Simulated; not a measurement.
# Pb4Se4, r2SCAN: a self-consistent calculation at fixed positions

Program: an electronic-structure code (development build), plane waves with its own PAW datasets. The cell is strained, with displaced atoms. It was generated, and needn't be a real material.

## Input

Lengths are in Å, energies in eV and positions fractional. Keys for the starting density, mixing and convergence are left out.

```yaml
crystal:
  lattice:
    - [-6.077694, -0.059612, -0.029855]
    - [0.029855, 0.037015, 6.109733]
    - [3.113387, 6.061649, 3.106809]
  atoms:
    - { symbol: Pb, position: [0.002986, 0.987555, 0.997955] }
    - { symbol: Pb, position: [0.500816, 0.512453, 0.002121] }
    - { symbol: Pb, position: [0.767984, 0.740652, 0.516824] }
    - { symbol: Pb, position: [0.252995, 0.249199, 0.502612] }
    - { symbol: Se, position: [0.735314, 0.247959, 0.510312] }
    - { symbol: Se, position: [0.25132, 0.747345, 0.506788] }
    - { symbol: Se, position: [0.990261, 0.515977, 0.988469] }
    - { symbol: Se, position: [0.540929, 0.972174, 0.019602] }
kpoints:
  mp_grid: { grid: [4, 4, 3], shift: [0.0, 0.0, 0.5] }
magnetization:
  spin_polarized: false
scf:
  occupations: { method: fermi_dirac }
  lower_state_search: "off"
hamiltonian:
  pseudopotentials: { kind: paw }
  xc: r2scan
basis:
  ecutwfc: 500
```

## Result

- Free energy: -69600.9934 eV per cell, -8700.1242 eV per atom (its zero depends on the PAW datasets)
- Energy extrapolated to zero smearing: -69600.9911 eV per cell
- Valence electrons: 120
- k-points at the start of the run: 26
- Spin: not polarised

Electrons near each atom are the smooth valence density's integral over a sphere (radii in Å: Pb 1.40, Se 1.40). The spheres may overlap, only waves up to 11 Å⁻¹ are summed, and the values aren't ionic charges.

| Atom | Electrons |
|---|---|
| Pb 1 | 11.89 |
| Pb 2 | 11.89 |
| Pb 3 | 11.90 |
| Pb 4 | 11.86 |
| Se 5 | 15.05 |
| Se 6 | 15.04 |
| Se 7 | 15.06 |
| Se 8 | 15.05 |

Long-wave Fourier components of the smooth valence density, as its integral over the cell times exp(-iG·r), in electrons:

| h k l | d, Å | Re | Im |
|---|---|---|---|
| 0 0 1 | 6.012 | -0.04 | 2.22 |
| 0 1 1 | 5.473 | -0.03 | 3.12 |
| 1 0 -1 | 5.467 | 1.78 | 1.44 |
| 0 1 0 | 5.420 | -0.78 | 5.59 |
| 1 0 0 | 5.381 | 0.05 | 4.17 |
| 1 -1 -1 | 4.329 | 0.48 | 5.44 |
| 1 1 0 | 4.288 | -0.05 | 3.51 |
| 1 -1 -2 | 3.551 | -13.2 | -0.98 |
| 1 1 -1 | 3.500 | -13.3 | -1.53 |
| 1 1 1 | 3.482 | -13.5 | 0.14 |
| 1 -1 0 | 3.476 | -12.5 | 0.56 |
| 1 0 -2 | 3.376 | -2.40 | -1.71 |
| 0 1 2 | 3.370 | 0.45 | 0.33 |
| 0 1 -1 | 3.333 | 0.61 | 6.57 |

This state isn't known to be the ground state.
